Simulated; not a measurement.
# PO, PBE: a self-consistent calculation at fixed positions

Program: an electronic-structure code (development build), plane waves with its own PAW datasets. The system is an isolated atom, molecule or cluster in a periodic box.

## Input

Lengths are in Å, energies in eV and positions fractional. Keys for the starting density, mixing and convergence are left out.

```yaml
crystal:
  lattice:
    - [6.951183, 0.0, 0.0]
    - [0.0, 7.039048, 0.0]
    - [0.0, 0.0, 10.218334]
  atoms:
    - { symbol: P, position: [0.403778, 0.290112, 0.389785] }
    - { symbol: O, position: [0.210642, 0.216506, 0.310235] }
kpoints:
  mp_grid: { grid: [1, 1, 1], shift: [0.0, 0.0, 0.0] }
magnetization:
  spin_polarized: false
scf:
  occupations: { method: fermi_dirac }
  lower_state_search: "off"
hamiltonian:
  pseudopotentials: { kind: paw }
  xc: pbe
basis:
  ecutwfc: 420
```

## Result

- Free energy: -1320.1823 eV per cell, -660.0912 eV per atom (its zero depends on the PAW datasets)
- Energy extrapolated to zero smearing: -1320.0699 eV per cell
- Valence electrons: 11
- k-points at the start of the run: 1
- Spin: not polarised

Electrons near each atom are the smooth valence density's integral over a sphere (radii in Å: P 1.39, O 0.95). The spheres may overlap, only waves up to 11 Å⁻¹ are summed, and the values aren't ionic charges.

| Atom | Electrons |
|---|---|
| P 1 | 4.67 |
| O 2 | 5.52 |

Long-wave Fourier components of the smooth valence density, as its integral over the cell times exp(-iG·r), in electrons:

| h k l | d, Å | Re | Im |
|---|---|---|---|
| 0 0 1 | 10.218 | -5.54 | -8.38 |
| 0 1 0 | 7.039 | 0.26 | -9.48 |
| 1 0 0 | 6.951 | -1.72 | -7.85 |
| 0 1 1 | 5.797 | -7.09 | 4.14 |
| 0 1 -1 | 5.797 | 7.57 | 5.22 |
| 1 0 1 | 5.747 | -4.65 | 4.09 |
| 1 0 -1 | 5.747 | 8.07 | 3.02 |
| 0 0 2 | 5.109 | -3.40 | 6.97 |
| 1 1 0 | 4.946 | -5.98 | 0.55 |
| 1 -1 0 | 4.946 | 7.86 | -1.87 |
| 1 1 1 | 4.452 | 2.04 | 3.80 |
| 1 1 -1 | 4.452 | 2.96 | -6.27 |
| 1 -1 1 | 4.452 | -4.67 | -4.92 |
| 1 -1 -1 | 4.452 | -2.61 | 7.69 |

This state isn't known to be the ground state.
